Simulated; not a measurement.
# Bi4Pd2O8, r2SCAN: a self-consistent calculation at fixed positions

Program: an electronic-structure code (development build), plane waves with its own PAW datasets. The cell is a slab in vacuum. It was generated, and needn't be a real material.

## Input

Lengths are in Å, energies in eV and positions fractional. Keys for the starting density, mixing and convergence are left out.

```yaml
crystal:
  lattice:
    - [5.931672, 0.0, 0.0]
    - [2.972124, 6.158838, 0.0]
    - [0.0, 0.0, 21.21970915]
  atoms:
    - { symbol: Bi, position: [0.169208, 0.859924, 0.432366] }
    - { symbol: Bi, position: [0.861328, 0.503656, 0.53723775] }
    - { symbol: Bi, position: [0.536962, 0.145872, 0.43605953] }
    - { symbol: Bi, position: [0.346012, 0.500533, 0.62071351] }
    - { symbol: Pd, position: [0.767013, 0.006214, 0.57871286] }
    - { symbol: Pd, position: [0.272954, 0.996471, 0.57894294] }
    - { symbol: O, position: [0.212099, 0.105119, 0.37957323] }
    - { symbol: O, position: [0.899663, 0.691584, 0.6117481] }
    - { symbol: O, position: [0.803641, 0.889816, 0.49093263] }
    - { symbol: O, position: [0.600441, 0.312939, 0.5453691] }
    - { symbol: O, position: [0.410332, 0.687691, 0.54728559] }
    - { symbol: O, position: [0.818092, 0.88338, 0.3792865] }
    - { symbol: O, position: [0.095007, 0.305361, 0.61269371] }
    - { symbol: O, position: [0.196186, 0.123944, 0.48983276] }
kpoints:
  mp_grid: { grid: [4, 3, 1], shift: [0.5, 0.0, 0.0] }
magnetization:
  spin_polarized: false
scf:
  occupations: { method: fermi_dirac }
hamiltonian:
  pseudopotentials: { kind: paw }
  xc: r2scan
basis:
  ecutwfc: 500
```

## Result

- Free energy: -68151.3809 eV per cell, -4867.9558 eV per atom (its zero depends on the PAW datasets)
- Energy extrapolated to zero smearing: -68151.3245 eV per cell
- Valence electrons: 144
- k-points at the start of the run: 6
- Spin: not polarised

Electrons near each atom are the smooth valence density's integral over a sphere (radii in Å: Bi 1.40, Pd 1.40, O 0.95). The spheres may overlap, only waves up to 11 Å⁻¹ are summed, and the values aren't ionic charges.

| Atom | Electrons |
|---|---|
| Bi 1 | 12.71 |
| Bi 2 | 12.72 |
| Bi 3 | 12.71 |
| Bi 4 | 12.70 |
| Pd 5 | 17.42 |
| Pd 6 | 17.40 |
| O 7 | 5.53 |
| O 8 | 5.64 |
| O 9 | 5.65 |
| O 10 | 5.66 |
| O 11 | 5.66 |
| O 12 | 5.51 |
| O 13 | 5.63 |
| O 14 | 5.60 |

Long-wave Fourier components of the smooth valence density, as its integral over the cell times exp(-iG·r), in electrons:

| h k l | d, Å | Re | Im |
|---|---|---|---|
| 0 0 1 | 21.220 | -125 | 20.7 |
| 0 0 2 | 10.610 | 75.1 | -33.5 |
| 0 0 3 | 7.073 | -17.8 | 34.5 |
| 0 1 0 | 6.159 | 31.6 | -0.30 |
| 0 1 1 | 5.915 | -28.3 | -12.2 |
| 0 1 -1 | 5.915 | -28.9 | 13.0 |
| 1 1 0 | 5.346 | -2.43 | 9.05 |
| 1 0 0 | 5.342 | 2.10 | -7.93 |
| 0 1 2 | 5.327 | 19.8 | 16.9 |
| 0 1 -2 | 5.327 | 20.4 | -18.3 |
| 0 0 4 | 5.305 | -25.4 | -25.7 |
| 1 1 1 | 5.184 | 0.93 | -6.20 |
| 1 1 -1 | 5.184 | 2.48 | -5.83 |
| 1 0 1 | 5.181 | -0.31 | 4.32 |

This state isn't known to be the ground state.
